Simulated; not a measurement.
# Ho2Sn2Ti2, PBE: a self-consistent calculation at fixed positions

Program: an electronic-structure code (development build), plane waves with its own PAW datasets. The cell is a known structure type with other elements put in, then strained and with its atoms displaced. It was generated, and needn't be a real material.

## Input

Lengths are in Å, energies in eV and positions fractional. Keys for the starting density, mixing and convergence are left out.

```yaml
crystal:
  lattice:
    - [4.167657, 0.037727, -0.010519]
    - [0.037727, 4.168597, 0.040911]
    - [-0.019826, 0.077106, 7.867617]
  atoms:
    - { symbol: Ho, position: [0.294327, 0.267623, 0.6599] }
    - { symbol: Ho, position: [0.7373, 0.808217, 0.370507] }
    - { symbol: Sn, position: [0.212134, 0.274732, 0.259051] }
    - { symbol: Sn, position: [0.700261, 0.804419, 0.730147] }
    - { symbol: Ti, position: [0.722366, 0.292251, 0.989118] }
    - { symbol: Ti, position: [0.200805, 0.708197, 0.069075] }
kpoints:
  mp_grid: { grid: [4, 4, 3], shift: [0.5, 0.0, 0.5] }
magnetization:
  spin_polarized: false
scf:
  occupations: { method: fermi_dirac }
  lower_state_search: "off"
hamiltonian:
  pseudopotentials: { kind: paw }
  xc: pbe
basis:
  ecutwfc: 420
```

## Result

- Free energy: -39681.5787 eV per cell, -6613.5965 eV per atom (its zero depends on the PAW datasets)
- Energy extrapolated to zero smearing: -39680.8535 eV per cell
- Valence electrons: 94
- k-points at the start of the run: 24
- Spin: not polarised

Electrons near each atom are the smooth valence density's integral over a sphere (radii in Å: Ho 1.40, Sn 1.40, Ti 1.40). The spheres may overlap, only waves up to 11 Å⁻¹ are summed, and the values aren't ionic charges.

| Atom | Electrons |
|---|---|
| Ho 1 | 19.11 |
| Ho 2 | 19.08 |
| Sn 3 | 12.74 |
| Sn 4 | 12.61 |
| Ti 5 | 10.77 |
| Ti 6 | 11.02 |

Long-wave Fourier components of the smooth valence density, as its integral over the cell times exp(-iG·r), in electrons:

| h k l | d, Å | Re | Im |
|---|---|---|---|
| 0 0 1 | 7.866 | -5.05 | -1.68 |
| 0 1 0 | 4.168 | 1.16 | -1.39 |
| 1 0 0 | 4.167 | -5.35 | 0.64 |
| 0 0 2 | 3.933 | -13.1 | -5.43 |
| 0 1 1 | 3.713 | 1.42 | -2.96 |
| 1 0 -1 | 3.691 | 3.01 | 6.90 |
| 1 0 1 | 3.674 | 5.48 | -11.3 |
| 0 1 -1 | 3.653 | -16.3 | -3.03 |
| 1 1 0 | 2.974 | -28.5 | 11.7 |
| 1 -1 0 | 2.920 | 25.3 | 8.14 |
| 0 1 2 | 2.889 | -19.3 | 9.55 |
| 1 0 -2 | 2.868 | 30.1 | 6.21 |
| 1 0 2 | 2.853 | -25.4 | 8.76 |
| 0 1 -2 | 2.833 | 11.2 | -3.32 |

This state isn't known to be the ground state.
